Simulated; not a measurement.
# LuAs, PBE: a self-consistent calculation at fixed positions

Program: an electronic-structure code (development build), plane waves with its own PAW datasets. The cell is a known structure type with other elements put in, at an estimated volume. It was generated, and needn't be a real material.

## Input

Lengths are in Å, energies in eV and positions fractional. Keys for the starting density, mixing and convergence are left out.

```yaml
crystal:
  lattice:
    - [0.0, 2.906945, 2.906945]
    - [2.906945, 0.0, 2.906945]
    - [2.906945, 2.906945, 0.0]
  atoms:
    - { symbol: Lu, position: [0.0, 0.0, 0.0] }
    - { symbol: As, position: [0.5, 0.5, 0.5] }
kpoints:
  mp_grid: { grid: [5, 5, 5], shift: [0.0, 0.0, 0.0] }
magnetization:
  spin_polarized: false
scf:
  occupations: { method: fermi_dirac, width: 0.0279 }
  lower_state_search: "off"
hamiltonian:
  pseudopotentials: { kind: paw }
  xc: pbe
basis:
  ecutwfc: 420
```

## Result

- Free energy: -19591.3737 eV per cell, -9795.6868 eV per atom (its zero depends on the PAW datasets)
- Energy extrapolated to zero smearing: -19591.3728 eV per cell
- Valence electrons: 40
- k-points at the start of the run: 10
- Spin: not polarised

Electrons near each atom are the smooth valence density's integral over a sphere (radii in Å: Lu 1.40, As 1.40). The spheres may overlap, only waves up to 11 Å⁻¹ are summed, and the values aren't ionic charges.

| Atom | Electrons |
|---|---|
| Lu 1 | 22.75 |
| As 2 | 14.20 |

Long-wave Fourier components of the smooth valence density, as its integral over the cell times exp(-iG·r), in electrons:

| h k l | d, Å | Re | Im |
|---|---|---|---|
| 0 0 1 | 3.357 | 7.33 | 0.00 |
| 0 1 0 | 3.357 | 7.33 | 0.00 |
| 1 0 0 | 3.357 | 7.33 | 0.00 |
| 1 1 1 | 3.357 | 7.33 | 0.00 |
| 0 1 1 | 2.907 | 26.7 | 0.00 |
| 1 0 1 | 2.907 | 26.7 | 0.00 |
| 1 1 0 | 2.907 | 26.7 | 0.00 |
| 0 1 -1 | 2.055 | 20.2 | 0.00 |
| 1 0 -1 | 2.055 | 20.2 | 0.00 |
| 1 1 2 | 2.055 | 20.2 | 0.00 |
| 1 2 1 | 2.055 | 20.2 | 0.00 |
| 1 -1 0 | 2.055 | 20.2 | 0.00 |
| 2 1 1 | 2.055 | 20.2 | 0.00 |
| 0 1 2 | 1.753 | 4.71 | 0.00 |

This state isn't known to be the ground state.
